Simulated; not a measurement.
# O, r2SCAN: a self-consistent calculation at fixed positions

Program: an electronic-structure code (development build), plane waves with its own PAW datasets. The system is an isolated atom, molecule or cluster in a periodic box.

## Input

Lengths are in Å, energies in eV and positions fractional. Keys for the starting density, mixing and convergence are left out.

```yaml
crystal:
  lattice:
    - [8.788283, 0.0, 0.0]
    - [0.0, 11.573002, 0.0]
    - [0.0, 0.0, 9.308373]
  atoms:
    - { symbol: O, position: [0.009805, 0.956203, 0.022513] }
kpoints:
  mp_grid: { grid: [1, 1, 1], shift: [0.0, 0.0, 0.0] }
magnetization:
  spin_polarized: false
scf:
  occupations: { method: fermi_dirac }
  lower_state_search: "off"
hamiltonian:
  pseudopotentials: { kind: paw }
  xc: r2scan
basis:
  ecutwfc: 500
```

## Result

- Free energy: -560.6442 eV per cell, -560.6442 eV per atom (its zero depends on the PAW datasets)
- Energy extrapolated to zero smearing: -560.4532 eV per cell
- Valence electrons: 6
- k-points at the start of the run: 1
- Spin: not polarised

Electrons near each atom are the smooth valence density's integral over a sphere (radii in Å: O 0.95). The spheres may overlap, only waves up to 11 Å⁻¹ are summed, and the values aren't ionic charges.

| Atom | Electrons |
|---|---|
| O 1 | 5.02 |

Long-wave Fourier components of the smooth valence density, as its integral over the cell times exp(-iG·r), in electrons:

| h k l | d, Å | Re | Im |
|---|---|---|---|
| 0 1 0 | 11.573 | 5.63 | 1.59 |
| 0 0 1 | 9.308 | 5.70 | -0.81 |
| 1 0 0 | 8.788 | 5.72 | -0.35 |
| 0 1 1 | 7.253 | 5.57 | 0.75 |
| 0 1 -1 | 7.253 | 5.14 | 2.27 |
| 1 1 0 | 6.999 | 5.46 | 1.18 |
| 1 -1 0 | 6.999 | 5.27 | -1.85 |
| 1 0 1 | 6.390 | 5.40 | -1.11 |
| 1 0 -1 | 6.390 | 5.49 | 0.44 |
| 0 2 0 | 5.787 | 4.61 | 2.83 |
| 1 1 1 | 5.594 | 5.36 | 0.39 |
| 1 1 -1 | 5.594 | 5.04 | 1.87 |
| 1 -1 1 | 5.594 | 4.77 | -2.47 |
| 1 -1 -1 | 5.594 | 5.27 | -1.04 |

This state isn't known to be the ground state.
